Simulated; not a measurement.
# P2Cu2Hf2, r2SCAN: a self-consistent calculation at fixed positions

Program: an electronic-structure code (development build), plane waves with its own PAW datasets. The cell is strained, with displaced atoms. It was generated, and needn't be a real material.

## Input

Lengths are in Å, energies in eV and positions fractional. Keys for the starting density, mixing and convergence are left out.

```yaml
crystal:
  lattice:
    - [5.721093, 3.241324, 0.073967]
    - [-1.87255, 3.181601, -0.009681]
    - [0.067817, 0.021027, 6.061988]
  atoms:
    - { symbol: P, position: [0.207767, 0.509918, 0.222057] }
    - { symbol: P, position: [0.652358, 0.012795, 0.229597] }
    - { symbol: Cu, position: [0.170427, 0.484205, 0.624846] }
    - { symbol: Cu, position: [0.629387, 0.993404, 0.656986] }
    - { symbol: Hf, position: [0.015672, 0.002637, 0.981796] }
    - { symbol: Hf, position: [0.517771, 0.525607, 0.971828] }
kpoints:
  mp_grid: { grid: [3, 5, 3], shift: [0.5, 0.5, 0.5] }
magnetization:
  spin_polarized: false
scf:
  occupations: { method: cold, width: 0.0771 }
  lower_state_search: "off"
hamiltonian:
  pseudopotentials: { kind: paw }
  xc: r2scan
basis:
  ecutwfc: 500
```

## Result

- Free energy: -46246.0133 eV per cell, -7707.6689 eV per atom (its zero depends on the PAW datasets)
- Energy extrapolated to zero smearing: -46246.0119 eV per cell
- Valence electrons: 100
- k-points at the start of the run: 23
- Spin: not polarised

Electrons near each atom are the smooth valence density's integral over a sphere (radii in Å: P 1.39, Cu 1.40, Hf 1.40). The spheres may overlap, only waves up to 11 Å⁻¹ are summed, and the values aren't ionic charges.

| Atom | Electrons |
|---|---|
| P 1 | 4.61 |
| P 2 | 4.51 |
| Cu 3 | 18.21 |
| Cu 4 | 18.27 |
| Hf 5 | 23.66 |
| Hf 6 | 23.92 |

Long-wave Fourier components of the smooth valence density, as its integral over the cell times exp(-iG·r), in electrons:

| h k l | d, Å | Re | Im |
|---|---|---|---|
| 1 0 0 | 6.573 | -5.00 | -3.00 |
| 0 0 1 | 6.061 | 24.6 | 26.0 |
| 1 0 1 | 4.507 | 0.32 | -0.50 |
| 1 0 -1 | 4.406 | 1.03 | 7.88 |
| 0 1 0 | 3.691 | 0.22 | 1.86 |
| 2 0 0 | 3.287 | 24.2 | -38.7 |
| 1 -1 0 | 3.241 | 18.3 | 28.3 |
| 1 1 0 | 3.196 | 14.5 | 19.7 |
| 0 1 -1 | 3.159 | 2.52 | 2.35 |
| 0 1 1 | 3.146 | 2.58 | 4.11 |
| 0 0 2 | 3.030 | 23.9 | -19.4 |
| 2 0 1 | 2.917 | 57.7 | 9.45 |
| 1 -1 1 | 2.877 | 26.4 | -20.6 |
| 2 0 -1 | 2.862 | 18.8 | 8.26 |

This state isn't known to be the ground state.
